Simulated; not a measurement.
# PdRe2, a composed functional: a self-consistent calculation at fixed positions

Program: an electronic-structure code (development build), plane waves with its own PAW datasets. The cell is a known structure type with other elements put in, then strained and with its atoms displaced. It was generated, and needn't be a real material.

## Input

Lengths are in Å, energies in eV and positions fractional. Keys for the starting density, mixing and convergence are left out.

```yaml
crystal:
  lattice:
    - [0.000704, 2.9489, 2.950031]
    - [2.942466, 0.000652, 2.950083]
    - [2.94639, 2.952876, -0.003271]
  atoms:
    - { symbol: Pd, position: [0.980205, 0.015392, 0.973562] }
    - { symbol: Re, position: [0.233949, 0.261452, 0.290798] }
    - { symbol: Re, position: [0.754767, 0.750915, 0.732488] }
kpoints:
  mp_grid: { grid: [5, 5, 5], shift: [0.0, 0.0, 0.0] }
magnetization:
  spin_polarized: false
scf:
  occupations: { method: cold, width: 0.0693 }
  lower_state_search: "off"
hamiltonian:
  pseudopotentials: { kind: paw }
  xc: { exchange: r2scan, correlation: pbesol }
basis:
  ecutwfc: 500
```

## Result

- Free energy: -28776.3952 eV per cell, -9592.1317 eV per atom (its zero depends on the PAW datasets)
- Energy extrapolated to zero smearing: -28776.3952 eV per cell
- Valence electrons: 48
- k-points at the start of the run: 63
- Spin: not polarised

Electrons near each atom are the smooth valence density's integral over a sphere (radii in Å: Pd 1.40, Re 1.40). The spheres may overlap, only waves up to 11 Å⁻¹ are summed, and the values aren't ionic charges.

| Atom | Electrons |
|---|---|
| Pd 1 | 18.15 |
| Re 2 | 13.71 |
| Re 3 | 13.66 |

Long-wave Fourier components of the smooth valence density, as its integral over the cell times exp(-iG·r), in electrons:

| h k l | d, Å | Re | Im |
|---|---|---|---|
| 0 0 1 | 3.409 | 9.10 | 2.36 |
| 1 1 1 | 3.404 | 15.3 | 2.22 |
| 0 1 0 | 3.403 | 12.0 | -1.20 |
| 1 0 0 | 3.403 | 13.8 | 1.63 |
| 1 1 0 | 2.952 | -4.62 | 0.38 |
| 1 0 1 | 2.951 | -4.98 | 3.92 |
| 0 1 1 | 2.944 | -4.16 | 2.57 |
| 0 1 -1 | 2.088 | 17.3 | -1.72 |
| 1 1 2 | 2.086 | 16.5 | 1.39 |
| 1 0 -1 | 2.086 | 17.3 | 0.71 |
| 2 1 1 | 2.086 | 17.2 | 2.04 |
| 1 2 1 | 2.083 | 17.3 | -0.34 |
| 1 -1 0 | 2.082 | 17.3 | 2.44 |
| 1 1 -1 | 1.781 | 7.48 | -0.71 |

This state isn't known to be the ground state.
